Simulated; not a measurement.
# Ti2F6, r2SCAN: a self-consistent calculation at fixed positions

Program: an electronic-structure code (development build), plane waves with its own PAW datasets. The cell is a known structure type with other elements put in, at an estimated volume. It was generated, and needn't be a real material.

## Input

Lengths are in Å, energies in eV and positions fractional. Keys for the starting density, mixing and convergence are left out.

```yaml
crystal:
  lattice:
    - [3.91481042, 0.0, 0.0]
    - [0.0, 3.91481042, 0.0]
    - [0.0, 0.0, 7.82962085]
  atoms:
    - { symbol: Ti, position: [0.0, 0.0, 0.0], spin: 1.0 }
    - { symbol: Ti, position: [0.0, 0.0, 0.5], spin: 1.0 }
    - { symbol: F, position: [0.5, 0.0, 0.0] }
    - { symbol: F, position: [0.5, 0.0, 0.5] }
    - { symbol: F, position: [0.0, 0.5, 0.0] }
    - { symbol: F, position: [0.0, 0.5, 0.5] }
    - { symbol: F, position: [0.0, 0.0, 0.25] }
    - { symbol: F, position: [0.0, 0.0, 0.75] }
kpoints:
  mp_grid: { grid: [5, 5, 3], shift: [0.0, 0.0, 0.0] }
magnetization:
  spin_polarized: true
scf:
  occupations: { method: fermi_dirac, width: 0.0134 }
hamiltonian:
  pseudopotentials: { kind: paw }
  xc: r2scan
basis:
  ecutwfc: 500
```

## Result

- Free energy: -9879.0161 eV per cell, -1234.8770 eV per atom (its zero depends on the PAW datasets)
- Energy extrapolated to zero smearing: -9879.0157 eV per cell
- Valence electrons: 66
- k-points at the start of the run: 38 (the crystal's symmetry wasn't imposed)
- Spin: collinear
- Total spin moment of the cell: about 2.0 μB

Electrons near each atom are the smooth valence density's integral over a sphere (radii in Å: Ti 1.40, F 0.96). The spheres may overlap, only waves up to 11 Å⁻¹ are summed, and the values aren't ionic charges. The spin moments are the program's own, from other spheres that don't overlap.

| Atom | Electrons | Spin moment, μB |
|---|---|---|
| Ti 1 | 11.59 | 0.73 |
| Ti 2 | 11.59 | 0.73 |
| F 3 | 6.79 | -0.01 |
| F 4 | 6.79 | -0.01 |
| F 5 | 6.79 | -0.01 |
| F 6 | 6.79 | -0.01 |
| F 7 | 6.79 | -0.01 |
| F 8 | 6.79 | -0.01 |

Long-wave Fourier components of the smooth valence density, as its integral over the cell times exp(-iG·r), in electrons:

| h k l | d, Å | Re | Im |
|---|---|---|---|
| 0 0 2 | 3.915 | 29.1 | 0.00 |
| 0 1 0 | 3.915 | 29.1 | 0.00 |
| 1 0 0 | 3.915 | 29.1 | 0.00 |
| 0 1 2 | 2.768 | 2.94 | 0.00 |
| 0 1 -2 | 2.768 | 2.94 | 0.00 |
| 1 0 2 | 2.768 | 2.94 | 0.00 |
| 1 0 -2 | 2.768 | 2.94 | 0.00 |
| 1 1 0 | 2.768 | 2.93 | 0.00 |
| 1 -1 0 | 2.768 | 2.93 | 0.00 |
| 1 1 1 | 2.610 | 0.06 | 0.00 |
| 1 1 -1 | 2.610 | 0.06 | 0.00 |
| 1 -1 1 | 2.610 | -0.06 | 0.00 |
| 1 -1 -1 | 2.610 | -0.06 | 0.00 |
| 1 1 2 | 2.260 | -15.9 | 0.00 |

This state isn't known to be the ground state.
